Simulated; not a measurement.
# EuGa2Al2, a composed functional: a self-consistent calculation at fixed positions

Program: an electronic-structure code (development build), plane waves with its own PAW datasets. The cell is a known structure type with other elements put in, then strained and with its atoms displaced. It was generated, and needn't be a real material.

## Input

Lengths are in Å, energies in eV and positions fractional. Keys for the starting density, mixing and convergence are left out.

```yaml
crystal:
  lattice:
    - [2.182138, 3.524682, 0.00321]
    - [-2.128804, 3.49389, -0.008107]
    - [0.019658, -0.004911, 7.585498]
  atoms:
    - { symbol: Eu, position: [0.025483, 0.964224, 0.99119] }
    - { symbol: Ga, position: [0.334775, 0.344085, 0.296926] }
    - { symbol: Ga, position: [0.625316, 0.694804, 0.718873] }
    - { symbol: Al, position: [0.303503, 0.379932, 0.638105] }
    - { symbol: Al, position: [0.652362, 0.674058, 0.360665] }
kpoints:
  mp_grid: { grid: [5, 5, 3], shift: [0.5, 0.0, 0.0] }
magnetization:
  spin_polarized: false
scf:
  occupations: { method: fermi_dirac }
  lower_state_search: "off"
hamiltonian:
  pseudopotentials: { kind: paw }
  xc: { exchange: { rpbe: 0.81, rpw86: 0.19 }, correlation: vwn5 }
basis:
  ecutwfc: 420
```

## Result

- Free energy: -17621.4647 eV per cell, -3524.2929 eV per atom (its zero depends on the PAW datasets)
- Energy extrapolated to zero smearing: -17621.2524 eV per cell
- Valence electrons: 49
- k-points at the start of the run: 38
- Spin: not polarised

Electrons near each atom are the smooth valence density's integral over a sphere (radii in Å: Eu 1.40, Ga 1.40, Al 1.40). The spheres may overlap, only waves up to 11 Å⁻¹ are summed, and the values aren't ionic charges.

| Atom | Electrons |
|---|---|
| Eu 1 | 14.72 |
| Ga 2 | 12.32 |
| Ga 3 | 12.32 |
| Al 4 | 2.21 |
| Al 5 | 2.18 |

Long-wave Fourier components of the smooth valence density, as its integral over the cell times exp(-iG·r), in electrons:

| h k l | d, Å | Re | Im |
|---|---|---|---|
| 0 0 1 | 7.585 | 6.23 | 1.13 |
| 0 0 2 | 3.793 | -7.04 | 3.10 |
| 1 0 0 | 3.697 | -2.09 | -3.52 |
| 0 1 0 | 3.649 | 0.69 | 3.85 |
| 1 1 0 | 3.509 | 1.62 | 0.71 |
| 1 0 1 | 3.329 | -0.03 | -1.79 |
| 1 0 -1 | 3.319 | 27.1 | 0.76 |
| 0 1 -1 | 3.295 | 28.7 | 0.47 |
| 0 1 1 | 3.282 | -2.90 | 5.13 |
| 1 1 -1 | 3.186 | -3.18 | -0.73 |
| 1 1 1 | 3.183 | 28.0 | 0.37 |
| 1 0 2 | 2.652 | 23.7 | -0.07 |
| 1 0 -2 | 2.643 | 11.5 | -1.55 |
| 0 1 -2 | 2.636 | 8.63 | 0.85 |

This state isn't known to be the ground state.
